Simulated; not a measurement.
# Ge4Fe4Dy2, PBE: a self-consistent calculation at fixed positions

Program: an electronic-structure code (development build), plane waves with its own PAW datasets. The cell matches entry 1525172 of the Crystallography Open Database, at 1.038 times its volume per atom.

## Input

Lengths are in Å, energies in eV and positions fractional. Keys for the starting density, mixing and convergence are left out.

```yaml
crystal:
  lattice:
    - [0.0, 4.00625392, 0.0]
    - [2.00312696, -2.00312696, 5.28953085]
    - [-4.00625392, 0.0, 10.5790617]
  atoms:
    - { symbol: Ge, position: [0.19, 0.38, 0.19], spin: 0.0 }
    - { symbol: Ge, position: [0.69, 0.38, 0.69], spin: 0.0 }
    - { symbol: Ge, position: [0.31, 0.62, 0.31], spin: 0.0 }
    - { symbol: Ge, position: [0.81, 0.62, 0.81], spin: 0.0 }
    - { symbol: Fe, position: [0.125, 0.25, 0.625], spin: 4.0 }
    - { symbol: Fe, position: [0.625, 0.25, 0.125], spin: 4.0 }
    - { symbol: Fe, position: [0.375, 0.75, 0.875], spin: 4.0 }
    - { symbol: Fe, position: [0.875, 0.75, 0.375], spin: 4.0 }
    - { symbol: Dy, position: [0.0, 0.0, 0.0], spin: 5.0 }
    - { symbol: Dy, position: [0.5, 0.0, 0.5], spin: 5.0 }
kpoints:
  mp_grid: { grid: [5, 5, 3], shift: [0.0, 0.5, 0.5] }
magnetization:
  spin_polarized: true
scf:
  occupations: { method: fermi_dirac }
hamiltonian:
  pseudopotentials: { kind: paw }
  xc: pbe
basis:
  ecutwfc: 420
```

## Result

- Free energy: -56317.0450 eV per cell, -5631.7045 eV per atom (its zero depends on the PAW datasets)
- Energy extrapolated to zero smearing: -56316.7747 eV per cell
- Valence electrons: 160
- k-points at the start of the run: 38 (the crystal's symmetry wasn't imposed)
- Spin: collinear
- Total spin moment of the cell: about 9.3 μB

Electrons near each atom are the smooth valence density's integral over a sphere (radii in Å: Ge 1.40, Fe 1.40, Dy 1.40). The spheres may overlap, only waves up to 11 Å⁻¹ are summed, and the values aren't ionic charges. The spin moments are the program's own, from other spheres that don't overlap.

| Atom | Electrons | Spin moment, μB |
|---|---|---|
| Ge 1 | 13.33 | 0.01 |
| Ge 2 | 13.33 | -0.03 |
| Ge 3 | 13.33 | -0.03 |
| Ge 4 | 13.33 | 0.01 |
| Fe 5 | 15.76 | 1.86 |
| Fe 6 | 15.76 | -1.89 |
| Fe 7 | 15.76 | -1.89 |
| Fe 8 | 15.76 | 1.86 |
| Dy 9 | 17.80 | 4.69 |
| Dy 10 | 17.80 | 4.66 |

Long-wave Fourier components of the smooth valence density, as its integral over the cell times exp(-iG·r), in electrons:

| h k l | d, Å | Re | Im |
|---|---|---|---|
| 0 1 2 | 5.290 | -20.4 | 0.00 |
| 0 0 2 | 3.747 | -2.68 | 0.00 |
| 0 1 0 | 3.747 | -2.70 | 0.00 |
| 1 0 1 | 3.747 | -2.69 | 0.00 |
| 1 -1 -1 | 3.747 | -2.69 | 0.00 |
| 1 0 -1 | 2.833 | 17.3 | 0.00 |
| 1 -1 1 | 2.833 | 17.3 | 0.00 |
| 0 1 4 | 2.647 | 45.6 | 0.00 |
| 0 2 2 | 2.647 | 45.7 | 0.00 |
| 1 1 3 | 2.647 | 45.7 | 0.00 |
| 1 -2 -3 | 2.647 | 45.7 | 0.00 |
| 0 2 4 | 2.645 | 29.1 | 0.00 |
| 1 0 3 | 2.497 | 64.3 | 0.00 |
| 1 -1 -3 | 2.497 | 64.3 | 0.00 |

A later search on this cell and these settings reached a state 3.0 meV per atom lower, so the state above isn't the ground state. An open f shell has many self-consistent states, and a run often ends in a higher one.
